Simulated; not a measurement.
# Sb4Ag2Ce2, r2SCAN +U: a self-consistent calculation at fixed positions

Program: an electronic-structure code (development build), plane waves with its own PAW datasets. The cell matches entry 1509191 of the Crystallography Open Database, at 0.987 times its volume per atom.

## Input

Lengths are in Å, energies in eV and positions fractional. Keys for the starting density, mixing and convergence are left out.

```yaml
crystal:
  lattice:
    - [4.34488732, 0.0, 0.0]
    - [0.0, 4.34488732, 0.0]
    - [0.0, 0.0, 10.67479705]
  atoms:
    - { symbol: Sb, position: [0.75, 0.25, 0.0], spin: 0.0 }
    - { symbol: Sb, position: [0.25, 0.75, 0.0], spin: 0.0 }
    - { symbol: Ag, position: [0.75, 0.25, 0.5], spin: 0.0 }
    - { symbol: Ag, position: [0.25, 0.75, 0.5], spin: 0.0 }
    - { symbol: Sb, position: [0.25, 0.25, 0.67363], spin: 0.0 }
    - { symbol: Sb, position: [0.75, 0.75, 0.32637], spin: 0.0 }
    - { symbol: Ce, position: [0.25, 0.25, 0.23788], spin: 1.0 }
    - { symbol: Ce, position: [0.75, 0.75, 0.76212], spin: -1.0 }
kpoints:
  mp_grid: { grid: [4, 4, 2], shift: [0.5, 0.5, 0.5] }
magnetization:
  spin_polarized: true
scf:
  occupations: { method: fermi_dirac, width: 0.0102 }
hamiltonian:
  pseudopotentials: { kind: paw }
  xc: r2scan
  hubbard:
    projectors: all-electron-ortho-atomic
    sites: [{ species: Ce, l: f, u_eff: 4.95 }]
basis:
  ecutwfc: 500
```

## Result

- Free energy: -54389.2022 eV per cell, -6798.6503 eV per atom (its zero depends on the PAW datasets)
- Energy extrapolated to zero smearing: -54389.2022 eV per cell
- Valence electrons: 122
- k-points at the start of the run: 16 (the crystal's symmetry wasn't imposed)
- Spin: collinear
- Total spin moment of the cell: about 0.0 μB

Electrons near each atom are the smooth valence density's integral over a sphere (radii in Å: Sb 1.40, Ag 1.40, Ce 1.40). The spheres may overlap, only waves up to 11 Å⁻¹ are summed, and the values aren't ionic charges. The spin moments are the program's own, from other spheres that don't overlap.

| Atom | Electrons | Spin moment, μB |
|---|---|---|
| Sb 1 | 13.13 | 0.00 |
| Sb 2 | 13.13 | 0.00 |
| Ag 3 | 18.12 | 0.00 |
| Ag 4 | 18.12 | 0.00 |
| Sb 5 | 13.29 | 0.01 |
| Sb 6 | 13.29 | -0.01 |
| Ce 7 | 9.30 | 1.01 |
| Ce 8 | 9.30 | -1.01 |

Long-wave Fourier components of the smooth valence density, as its integral over the cell times exp(-iG·r), in electrons:

| h k l | d, Å | Re | Im |
|---|---|---|---|
| 0 0 1 | 10.675 | -19.7 | 0.00 |
| 0 0 2 | 5.337 | 26.5 | 0.00 |
| 0 1 1 | 4.024 | 6.07 | 0.00 |
| 0 1 -1 | 4.024 | -6.07 | 0.00 |
| 1 0 1 | 4.024 | 6.07 | 0.00 |
| 1 0 -1 | 4.024 | -6.07 | 0.00 |
| 0 0 3 | 3.558 | 9.30 | 0.00 |
| 0 1 2 | 3.370 | -17.6 | 0.00 |
| 0 1 -2 | 3.370 | 17.6 | 0.00 |
| 1 0 2 | 3.370 | -17.6 | 0.00 |
| 1 0 -2 | 3.370 | 17.6 | 0.00 |
| 1 1 0 | 3.072 | 16.4 | 0.00 |
| 1 -1 0 | 3.072 | -16.4 | 0.00 |
| 1 1 1 | 2.953 | -0.03 | 0.00 |

This state isn't known to be the ground state. An open f shell has many self-consistent states, and a run often ends in a higher one.
